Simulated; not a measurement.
# Mg4Sn4Sr4, a composed functional: a self-consistent calculation at fixed positions

Program: an electronic-structure code (development build), plane waves with its own PAW datasets. The cell is a slab in vacuum. It was generated, and needn't be a real material.

## Input

Lengths are in Å, energies in eV and positions fractional. Keys for the starting density, mixing and convergence are left out.

```yaml
crystal:
  lattice:
    - [8.760556, 0.0, 0.0]
    - [-0.086412, 7.7716, 0.0]
    - [0.0, 0.0, 19.64310737]
  atoms:
    - { symbol: Mg, position: [0.066542, 0.638238, 0.4413456] }
    - { symbol: Mg, position: [0.567239, 0.845514, 0.55713279] }
    - { symbol: Mg, position: [0.425331, 0.125203, 0.44507565] }
    - { symbol: Mg, position: [0.962633, 0.369746, 0.56014923] }
    - { symbol: Sn, position: [0.114315, 0.270688, 0.43971622] }
    - { symbol: Sn, position: [0.623252, 0.215873, 0.56110024] }
    - { symbol: Sn, position: [0.387186, 0.783202, 0.44745316] }
    - { symbol: Sn, position: [0.906321, 0.729092, 0.56478309] }
    - { symbol: Sr, position: [0.685069, 0.513841, 0.43808824] }
    - { symbol: Sr, position: [0.18661, 0.994199, 0.55516809] }
    - { symbol: Sr, position: [0.822933, 0.990565, 0.43272176] }
    - { symbol: Sr, position: [0.308916, 0.479543, 0.56727824] }
kpoints:
  mp_grid: { grid: [2, 3, 1], shift: [0.5, 0.0, 0.0] }
magnetization:
  spin_polarized: false
scf:
  occupations: { method: fermi_dirac }
  lower_state_search: "off"
hamiltonian:
  pseudopotentials: { kind: paw }
  xc: { exchange: r2scan, correlation: pbesol }
efield:
  axis: 3
  dipole_correction: true
  amplitude: -0.131
basis:
  ecutwfc: 500
```

## Result

- Free energy: -46151.5093 eV per cell, -3845.9591 eV per atom (its zero depends on the PAW datasets)
- Energy extrapolated to zero smearing: -46151.3958 eV per cell
- Valence electrons: 136
- k-points at the start of the run: 3
- Spin: not polarised

Electrons near each atom are the smooth valence density's integral over a sphere (radii in Å: Mg 1.40, Sn 1.40, Sr 1.40). The spheres may overlap, only waves up to 11 Å⁻¹ are summed, and the values aren't ionic charges.

| Atom | Electrons |
|---|---|
| Mg 1 | 8.86 |
| Mg 2 | 8.87 |
| Mg 3 | 8.91 |
| Mg 4 | 8.88 |
| Sn 5 | 12.33 |
| Sn 6 | 12.25 |
| Sn 7 | 12.40 |
| Sn 8 | 12.30 |
| Sr 9 | 7.99 |
| Sr 10 | 8.07 |
| Sr 11 | 8.00 |
| Sr 12 | 8.01 |

Long-wave Fourier components of the smooth valence density, as its integral over the cell times exp(-iG·r), in electrons:

| h k l | d, Å | Re | Im |
|---|---|---|---|
| 0 0 1 | 19.643 | -124 | 0.99 |
| 0 0 2 | 9.822 | 93.0 | -1.46 |
| 1 0 0 | 8.760 | 2.97 | -3.13 |
| 1 0 1 | 8.001 | -7.70 | 3.34 |
| 1 0 -1 | 8.001 | 3.06 | 3.18 |
| 0 1 0 | 7.772 | 1.58 | 1.87 |
| 0 1 1 | 7.227 | -1.67 | -3.03 |
| 0 1 -1 | 7.227 | -1.78 | -0.61 |
| 0 0 3 | 6.548 | -50.8 | 1.18 |
| 1 0 2 | 6.537 | 10.7 | -3.83 |
| 1 0 -2 | 6.537 | -9.40 | -3.25 |
| 0 1 2 | 6.094 | 1.92 | 3.65 |
| 0 1 -2 | 6.094 | 2.23 | -0.27 |
| 1 -1 0 | 5.846 | -13.5 | 0.66 |

This state isn't known to be the ground state.
